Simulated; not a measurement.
# Th2Se4, a composed functional: a self-consistent calculation at fixed positions

Program: an electronic-structure code (development build), plane waves with its own PAW datasets. The cell is a known structure type with other elements put in, at an estimated volume. It was generated, and needn't be a real material.

## Input

Lengths are in Å, energies in eV and positions fractional. Keys for the starting density, mixing and convergence are left out.

```yaml
crystal:
  lattice:
    - [4.412045, 0.0, 0.0]
    - [2.206022, -8.675148, 0.0]
    - [0.0, 0.0, -4.370878]
  atoms:
    - { symbol: Th, position: [0.106, 0.788, 0.75] }
    - { symbol: Th, position: [0.894, 0.212, 0.25] }
    - { symbol: Se, position: [0.75, 0.5, 0.75] }
    - { symbol: Se, position: [0.25, 0.5, 0.25] }
    - { symbol: Se, position: [0.441, 0.118, 0.75] }
    - { symbol: Se, position: [0.559, 0.882, 0.25] }
kpoints:
  mp_grid: { grid: [4, 2, 4], shift: [0.5, 0.5, 0.5] }
magnetization:
  spin_polarized: false
scf:
  occupations: { method: fermi_dirac }
  lower_state_search: "off"
hamiltonian:
  pseudopotentials: { kind: paw }
  xc: { exchange: b88, correlation: lyp }
basis:
  ecutwfc: 420
```

## Result

- Free energy: -48458.2324 eV per cell, -8076.3721 eV per atom (its zero depends on the PAW datasets)
- Energy extrapolated to zero smearing: -48458.1432 eV per cell
- Valence electrons: 88
- k-points at the start of the run: 8
- Spin: not polarised

Electrons near each atom are the smooth valence density's integral over a sphere (radii in Å: Th 1.40, Se 1.40). The spheres may overlap, only waves up to 11 Å⁻¹ are summed, and the values aren't ionic charges.

| Atom | Electrons |
|---|---|
| Th 1 | 8.43 |
| Th 2 | 8.43 |
| Se 3 | 14.91 |
| Se 4 | 14.91 |
| Se 5 | 15.06 |
| Se 6 | 15.06 |

Long-wave Fourier components of the smooth valence density, as the integral over the cell of the density times exp(-iG·r), in electrons:

| h k l | d, Å | Re | Im |
|---|---|---|---|
| 0 1 0 | 8.675 | -3.24 | 0.00 |
| 0 2 0 | 4.338 | 16.9 | 0.00 |
| 1 0 0 | 4.276 | -14.3 | 0.00 |
| 1 1 0 | 4.276 | -14.3 | 0.00 |
| 0 1 1 | 3.903 | 5.81 | 0.00 |
| 0 1 -1 | 3.903 | -5.81 | 0.00 |
| 1 2 0 | 3.508 | -14.7 | 0.00 |
| 1 -1 0 | 3.508 | -14.7 | 0.00 |
| 0 2 1 | 3.079 | 18.5 | 0.00 |
| 0 2 -1 | 3.079 | -18.5 | 0.00 |
| 1 0 1 | 3.057 | -9.18 | 0.00 |
| 1 0 -1 | 3.057 | 9.18 | 0.00 |
| 1 1 1 | 3.057 | 9.18 | 0.00 |
| 1 1 -1 | 3.057 | -9.18 | 0.00 |

This state isn't known to be the ground state.
